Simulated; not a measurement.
# O4I2Bi2Ba2, PBE: a self-consistent calculation at fixed positions

Program: an electronic-structure code (development build), plane waves with its own PAW datasets. The cell is disordered. It was generated, and needn't be a real material. It carries a charge of +1 e.

## Input

Lengths are in Å, energies in eV and positions fractional. Keys for the starting density, mixing and convergence are left out.

```yaml
crystal:
  lattice:
    - [6.664911, -0.51293, 0.617377]
    - [0.043686, 6.137078, -0.105388]
    - [0.808427, 0.551781, 6.545035]
  atoms:
    - { symbol: O, position: [0.659349, 0.887977, 0.798384] }
    - { symbol: O, position: [0.414625, 0.637296, 0.196518] }
    - { symbol: O, position: [0.742336, 0.997473, 0.500984] }
    - { symbol: O, position: [0.213593, 0.56217, 0.562672] }
    - { symbol: I, position: [0.749704, 0.908443, 0.142839] }
    - { symbol: I, position: [0.115403, 0.85154, 0.324346] }
    - { symbol: Bi, position: [0.600287, 0.56614, 0.491071] }
    - { symbol: Bi, position: [0.999203, 0.329299, 0.366695] }
    - { symbol: Ba, position: [0.773778, 0.422571, 0.93137] }
    - { symbol: Ba, position: [0.271151, 0.099376, 0.785372] }
kpoints:
  mp_grid: { grid: [3, 3, 3], shift: [0.5, 0.5, 0.5] }
magnetization:
  spin_polarized: false
scf:
  occupations: { method: methfessel_paxton, width: 0.0943 }
  lower_state_search: "off"
hamiltonian:
  pseudopotentials: { kind: paw }
  xc: pbe
total_charge: 1
basis:
  ecutwfc: 420
```

## Result

- Free energy: -53988.4741 eV per cell, -5398.8474 eV per atom (its zero depends on the PAW datasets)
- Energy extrapolated to zero smearing: -53988.4733 eV per cell
- Valence electrons: 107
- k-points at the start of the run: 14
- Spin: not polarised

Electrons near each atom are the smooth valence density's integral over a sphere (radii in Å: O 0.95, I 1.40, Bi 1.40, Ba 1.40). The spheres may overlap, only waves up to 11 Å⁻¹ are summed, and the values aren't ionic charges.

| Atom | Electrons |
|---|---|
| O 1 | 5.33 |
| O 2 | 5.37 |
| O 3 | 5.35 |
| O 4 | 5.40 |
| I 5 | 15.02 |
| I 6 | 14.96 |
| Bi 7 | 12.62 |
| Bi 8 | 12.69 |
| Ba 9 | 7.32 |
| Ba 10 | 7.26 |

Long-wave Fourier components of the smooth valence density, as the integral over the cell of the density times exp(-iG·r), in electrons:

| h k l | d, Å | Re | Im |
|---|---|---|---|
| 1 0 0 | 6.545 | 6.79 | 14.6 |
| 0 0 1 | 6.453 | -17.5 | -22.4 |
| 0 1 0 | 6.101 | 4.13 | 16.5 |
| 1 0 1 | 5.175 | -4.29 | -5.41 |
| 1 -1 0 | 4.669 | 9.02 | 15.7 |
| 0 1 1 | 4.631 | 25.0 | -4.43 |
| 1 1 0 | 4.281 | 4.39 | -4.11 |
| 0 1 -1 | 4.259 | 0.37 | 2.56 |
| 1 0 -1 | 4.175 | -6.44 | 23.2 |
| 1 -1 1 | 3.949 | 7.08 | -3.64 |
| 1 1 1 | 3.944 | -7.06 | -9.12 |
| 1 -1 -1 | 3.636 | -7.35 | -0.33 |
| 1 1 -1 | 3.282 | -12.3 | 16.3 |
| 2 0 0 | 3.272 | -14.5 | -19.2 |

This state isn't known to be the ground state.
